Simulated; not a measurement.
# Ta4O10, PBE: a self-consistent calculation at fixed positions

Program: an electronic-structure code (development build), plane waves with its own PAW datasets. The cell matches entry 2102123 of the Crystallography Open Database, at 1.000 times its volume per atom.

## Input

Lengths are in Å, energies in eV and positions fractional. Keys for the starting density, mixing and convergence are left out.

```yaml
crystal:
  lattice:
    - [6.39265, 2.42685, 0.0]
    - [6.39265, -2.42685, 0.0]
    - [1.36195, 0.0, -5.35719]
  atoms:
    - { symbol: Ta, position: [0.3865, 0.8925, 0.7377] }
    - { symbol: Ta, position: [0.1075, 0.6135, 0.7623] }
    - { symbol: Ta, position: [0.6135, 0.1075, 0.2623] }
    - { symbol: Ta, position: [0.8925, 0.3865, 0.2377] }
    - { symbol: O, position: [0.102, 0.898, 0.75] }
    - { symbol: O, position: [0.898, 0.102, 0.25] }
    - { symbol: O, position: [0.44, 0.338, 0.01] }
    - { symbol: O, position: [0.662, 0.56, 0.49] }
    - { symbol: O, position: [0.56, 0.662, 0.99] }
    - { symbol: O, position: [0.338, 0.44, 0.51] }
    - { symbol: O, position: [0.73, 0.868, 0.645] }
    - { symbol: O, position: [0.132, 0.27, 0.855] }
    - { symbol: O, position: [0.27, 0.132, 0.355] }
    - { symbol: O, position: [0.868, 0.73, 0.145] }
kpoints:
  mp_grid: { grid: [4, 4, 4], shift: [0.5, 0.5, 0.5] }
magnetization:
  spin_polarized: false
scf:
  occupations: { method: fermi_dirac }
  lower_state_search: "off"
hamiltonian:
  pseudopotentials: { kind: paw }
  xc: pbe
basis:
  ecutwfc: 420
```

## Result

- Free energy: -45415.7518 eV per cell, -3243.9823 eV per atom (its zero depends on the PAW datasets)
- Energy extrapolated to zero smearing: -45415.7518 eV per cell
- Valence electrons: 112
- k-points at the start of the run: 20
- Spin: not polarised

Electrons near each atom are the smooth valence density's integral over a sphere (radii in Å: Ta 1.40, O 0.95). The spheres may overlap, only waves up to 11 Å⁻¹ are summed, and the values aren't ionic charges.

| Atom | Electrons |
|---|---|
| Ta 1 | 12.48 |
| Ta 2 | 12.48 |
| Ta 3 | 12.48 |
| Ta 4 | 12.48 |
| O 5 | 5.83 |
| O 6 | 5.83 |
| O 7 | 5.97 |
| O 8 | 5.97 |
| O 9 | 5.97 |
| O 10 | 5.97 |
| O 11 | 5.81 |
| O 12 | 5.81 |
| O 13 | 5.81 |
| O 14 | 5.81 |

Long-wave Fourier components of the smooth valence density, as its integral over the cell times exp(-iG·r), in electrons:

| h k l | d, Å | Re | Im |
|---|---|---|---|
| 1 1 0 | 6.196 | -10.8 | 0.00 |
| 0 1 0 | 4.519 | -0.62 | 0.00 |
| 1 0 0 | 4.519 | -0.62 | 0.00 |
| 0 1 1 | 3.618 | -26.4 | 0.00 |
| 1 0 1 | 3.618 | 26.4 | 0.00 |
| 0 1 -1 | 3.311 | 19.8 | 0.00 |
| 1 0 -1 | 3.311 | -19.8 | 0.00 |
| 1 2 0 | 3.146 | 2.29 | 0.00 |
| 2 1 0 | 3.146 | 2.29 | 0.00 |
| 2 2 0 | 3.098 | -26.8 | 0.00 |
| 1 2 1 | 2.966 | 18.8 | 0.00 |
| 2 1 1 | 2.966 | -18.8 | 0.00 |
| 1 1 2 | 2.714 | 10.3 | 0.00 |
| 0 0 2 | 2.679 | -18.3 | 0.00 |

This state isn't known to be the ground state.
